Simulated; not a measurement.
# Ce4Ge7SnLi4, PBE: a self-consistent calculation at fixed positions

Program: an electronic-structure code (development build), plane waves with its own PAW datasets. The cell is a crystal's, with a point defect. It was generated, and needn't be a real material.

## Input

Lengths are in Å, energies in eV and positions fractional. Keys for the starting density, mixing and convergence are left out.

```yaml
crystal:
  lattice:
    - [7.964674, -0.131554, 0.173134]
    - [-0.066856, 3.986693, 0.039794]
    - [0.238281, 0.107769, 11.250565]
  atoms:
    - { symbol: Ce, position: [0.141568, 0.274387, 0.370701] }
    - { symbol: Ce, position: [0.352604, 0.750974, 0.861303] }
    - { symbol: Ce, position: [0.643994, 0.264458, 0.133663] }
    - { symbol: Ce, position: [0.852835, 0.744615, 0.637446] }
    - { symbol: Ge, position: [0.154475, 0.253436, 0.675434] }
    - { symbol: Ge, position: [0.345637, 0.729646, 0.190484] }
    - { symbol: Sn, position: [0.67053, 0.238049, 0.807945] }
    - { symbol: Ge, position: [0.857823, 0.777908, 0.319771] }
    - { symbol: Ge, position: [0.229763, 0.23287, 0.07099] }
    - { symbol: Ge, position: [0.275581, 0.726682, 0.573529] }
    - { symbol: Ge, position: [0.713953, 0.25359, 0.437881] }
    - { symbol: Ge, position: [0.762749, 0.748437, 0.935235] }
    - { symbol: Li, position: [0.502605, 0.263028, 0.616846] }
    - { symbol: Li, position: [0.00778, 0.769611, 0.114359] }
    - { symbol: Li, position: [0.987757, 0.247833, 0.89618] }
    - { symbol: Li, position: [0.499281, 0.731706, 0.392551] }
kpoints:
  mp_grid: { grid: [3, 5, 2], shift: [0.0, 0.0, 0.0] }
magnetization:
  spin_polarized: false
scf:
  occupations: { method: fermi_dirac }
  lower_state_search: "off"
hamiltonian:
  pseudopotentials: { kind: paw }
  xc: pbe
basis:
  ecutwfc: 420
```

## Result

- Free energy: -63218.8331 eV per cell, -3951.1771 eV per atom (its zero depends on the PAW datasets)
- Energy extrapolated to zero smearing: -63218.3042 eV per cell
- Valence electrons: 172
- k-points at the start of the run: 16
- Spin: not polarised

Electrons near each atom are the smooth valence density's integral over a sphere (radii in Å: Ce 1.40, Ge 1.40, Sn 1.40, Li 1.40). The spheres may overlap, only waves up to 11 Å⁻¹ are summed, and the values aren't ionic charges.

| Atom | Electrons |
|---|---|
| Ce 1 | 9.28 |
| Ce 2 | 9.29 |
| Ce 3 | 9.28 |
| Ce 4 | 9.33 |
| Ge 5 | 13.03 |
| Ge 6 | 12.97 |
| Sn 7 | 12.56 |
| Ge 8 | 12.95 |
| Ge 9 | 12.94 |
| Ge 10 | 13.05 |
| Ge 11 | 12.92 |
| Ge 12 | 13.08 |
| Li 13 | 2.87 |
| Li 14 | 2.77 |
| Li 15 | 2.74 |
| Li 16 | 2.80 |

Long-wave Fourier components of the smooth valence density, as its integral over the cell times exp(-iG·r), in electrons:

| h k l | d, Å | Re | Im |
|---|---|---|---|
| 0 0 1 | 11.241 | -2.39 | 0.69 |
| 1 0 0 | 7.956 | -0.12 | -0.12 |
| 1 0 1 | 6.631 | -13.7 | 0.89 |
| 1 0 -1 | 6.365 | -10.3 | 0.77 |
| 0 0 2 | 5.620 | -3.13 | -3.00 |
| 1 0 2 | 4.687 | -39.6 | 2.48 |
| 1 0 -2 | 4.499 | 37.9 | 0.61 |
| 0 1 0 | 3.984 | -1.69 | 0.90 |
| 2 0 0 | 3.978 | -56.0 | -0.04 |
| 2 0 1 | 3.802 | 10.0 | -2.35 |
| 0 1 1 | 3.780 | 10.1 | 1.17 |
| 0 0 3 | 3.747 | 2.73 | 0.20 |
| 0 1 -1 | 3.731 | -4.95 | 1.64 |
| 2 0 -1 | 3.700 | -13.6 | 5.42 |

This state isn't known to be the ground state.
